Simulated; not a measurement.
# Se4Na4K4, a composed functional: a self-consistent calculation at fixed positions

Program: an electronic-structure code (development build), plane waves with its own PAW datasets. The cell matches entry 7222980 of the Crystallography Open Database, at 1.000 times its volume per atom.

## Input

Lengths are in Å, energies in eV and positions fractional. Keys for the starting density, mixing and convergence are left out.

```yaml
crystal:
  lattice:
    - [8.063198, 0.0, 0.0]
    - [0.0, 4.817118, 0.0]
    - [0.0, 0.0, 8.651212]
  atoms:
    - { symbol: Se, position: [0.2214, 0.25, 0.3956] }
    - { symbol: Se, position: [0.2786, 0.75, 0.8956] }
    - { symbol: Se, position: [0.7214, 0.25, 0.1044] }
    - { symbol: Se, position: [0.7786, 0.75, 0.6044] }
    - { symbol: Na, position: [0.353, 0.25, 0.0757] }
    - { symbol: Na, position: [0.147, 0.75, 0.5757] }
    - { symbol: Na, position: [0.853, 0.25, 0.4243] }
    - { symbol: Na, position: [0.647, 0.75, 0.9243] }
    - { symbol: K, position: [0.4867, 0.25, 0.6847] }
    - { symbol: K, position: [0.0133, 0.75, 0.1847] }
    - { symbol: K, position: [0.9867, 0.25, 0.8153] }
    - { symbol: K, position: [0.5133, 0.75, 0.3153] }
kpoints:
  mp_grid: { grid: [3, 4, 2], shift: [0.0, 0.0, 0.0] }
magnetization:
  spin_polarized: false
scf:
  occupations: { method: fermi_dirac, width: 0.0973 }
  lower_state_search: "off"
hamiltonian:
  pseudopotentials: { kind: paw }
  xc: { exchange: { rpw86: 0.45, b88: 0.55 }, correlation: pbesol }
basis:
  ecutwfc: 420
```

## Result

- Free energy: -34180.2605 eV per cell, -2848.3550 eV per atom (its zero depends on the PAW datasets)
- Energy extrapolated to zero smearing: -34180.2605 eV per cell
- Valence electrons: 136
- k-points at the start of the run: 12
- Spin: not polarised

Electrons near each atom are the smooth valence density's integral over a sphere (radii in Å: Se 1.40, Na 1.40, K 1.40). The spheres may overlap, only waves up to 11 Å⁻¹ are summed, and the values aren't ionic charges.

| Atom | Electrons |
|---|---|
| Se 1 | 15.04 |
| Se 2 | 15.04 |
| Se 3 | 15.04 |
| Se 4 | 15.04 |
| Na 5 | 8.28 |
| Na 6 | 8.28 |
| Na 7 | 8.28 |
| Na 8 | 8.28 |
| K 9 | 7.84 |
| K 10 | 7.84 |
| K 11 | 7.84 |
| K 12 | 7.84 |

Long-wave Fourier components of the smooth valence density, as the integral over the cell of the density times exp(-iG·r), in electrons:

| h k l | d, Å | Re | Im |
|---|---|---|---|
| 1 0 1 | 5.899 | -13.8 | 0.00 |
| 1 0 -1 | 5.899 | -13.8 | 0.00 |
| 0 0 2 | 4.326 | 13.3 | 0.00 |
| 0 1 1 | 4.209 | -22.3 | 0.00 |
| 0 1 -1 | 4.209 | 22.3 | 0.00 |
| 2 0 0 | 4.032 | -31.8 | 0.00 |
| 1 0 2 | 3.812 | 27.7 | 0.00 |
| 1 0 -2 | 3.812 | -27.7 | 0.00 |
| 1 1 1 | 3.731 | 19.3 | 0.00 |
| 1 1 -1 | 3.731 | 19.3 | 0.00 |
| 1 -1 1 | 3.731 | -19.3 | 0.00 |
| 1 -1 -1 | 3.731 | -19.3 | 0.00 |
| 2 0 1 | 3.654 | -1.62 | 0.00 |
| 2 0 -1 | 3.654 | 1.62 | 0.00 |

This state isn't known to be the ground state.
